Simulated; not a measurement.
# NiO2Ti, HSE06: a self-consistent calculation at fixed positions

Program: an electronic-structure code (development build), plane waves with its own PAW datasets. The cell is a known structure type with other elements put in, at an estimated volume. It was generated, and needn't be a real material.

## Input

Lengths are in Å, energies in eV and positions fractional. Keys for the starting density, mixing and convergence are left out.

```yaml
crystal:
  lattice:
    - [1.54200796, 2.67083174, 0.0]
    - [-1.54200796, 2.67083174, 0.0]
    - [-1.54200796, 0.89027422, 5.81536945]
  atoms:
    - { symbol: Ni, position: [0.5, 0.0, 0.5], spin: 2.0 }
    - { symbol: O, position: [0.104, 0.792, 0.312], spin: 0.0 }
    - { symbol: O, position: [0.896, 0.208, 0.688], spin: 0.0 }
    - { symbol: Ti, position: [0.0, 0.0, 0.0], spin: -1.0 }
kpoints:
  mp_grid: { grid: [7, 7, 3], shift: [0, 0, 0] }
magnetization:
  spin_polarized: true
scf:
  occupations: { method: gaussian, width: 0.2209 }
hamiltonian:
  pseudopotentials: { kind: paw }
  xc: hse06
basis:
  ecutwfc: 420
```

## Result

- Free energy: -9472.5418 eV per cell, -2368.1355 eV per atom (its zero depends on the PAW datasets)
- Energy extrapolated to zero smearing: -9472.5348 eV per cell
- Valence electrons: 42
- k-points at the start of the run: 44
- Spin: collinear
- Total spin moment of the cell: about 1.8 μB

Electrons near each atom are the smooth valence density's integral over a sphere (radii in Å: Ni 1.38, O 0.95, Ti 1.40). The spheres may overlap, only waves up to 11 Å⁻¹ are summed, and the values aren't ionic charges. The spin moments are the program's own, from other spheres that don't overlap.

| Atom | Electrons | Spin moment, μB |
|---|---|---|
| Ni 1 | 17.53 | 1.71 |
| O 2 | 5.79 | 0.10 |
| O 3 | 5.79 | 0.10 |
| Ti 4 | 11.56 | -0.08 |

Long-wave Fourier components of the smooth valence density, as its integral over the cell times exp(-iG·r), in electrons:

| h k l | d, Å | Re | Im |
|---|---|---|---|
| 0 0 1 | 5.815 | -10.5 | 0.00 |
| 0 0 2 | 2.908 | 13.9 | 0.00 |
| 1 0 0 | 2.640 | 0.37 | 0.00 |
| 1 1 0 | 2.640 | 0.37 | 0.00 |
| 0 1 1 | 2.640 | 0.37 | 0.00 |
| 0 1 0 | 2.554 | 20.7 | 0.00 |
| 1 0 -1 | 2.554 | 20.7 | 0.00 |
| 1 1 1 | 2.554 | 20.7 | 0.00 |
| 1 1 -1 | 2.278 | 11.0 | 0.00 |
| 0 1 2 | 2.278 | 11.0 | 0.00 |
| 1 0 1 | 2.278 | 11.0 | 0.00 |
| 0 1 -1 | 2.121 | -12.3 | 0.00 |
| 1 0 -2 | 2.121 | -12.3 | 0.00 |
| 1 1 2 | 2.121 | -12.3 | 0.00 |

This state isn't known to be the ground state. A hybrid can settle in a wrong state on a partly filled d or f shell, so these values are doubtful.
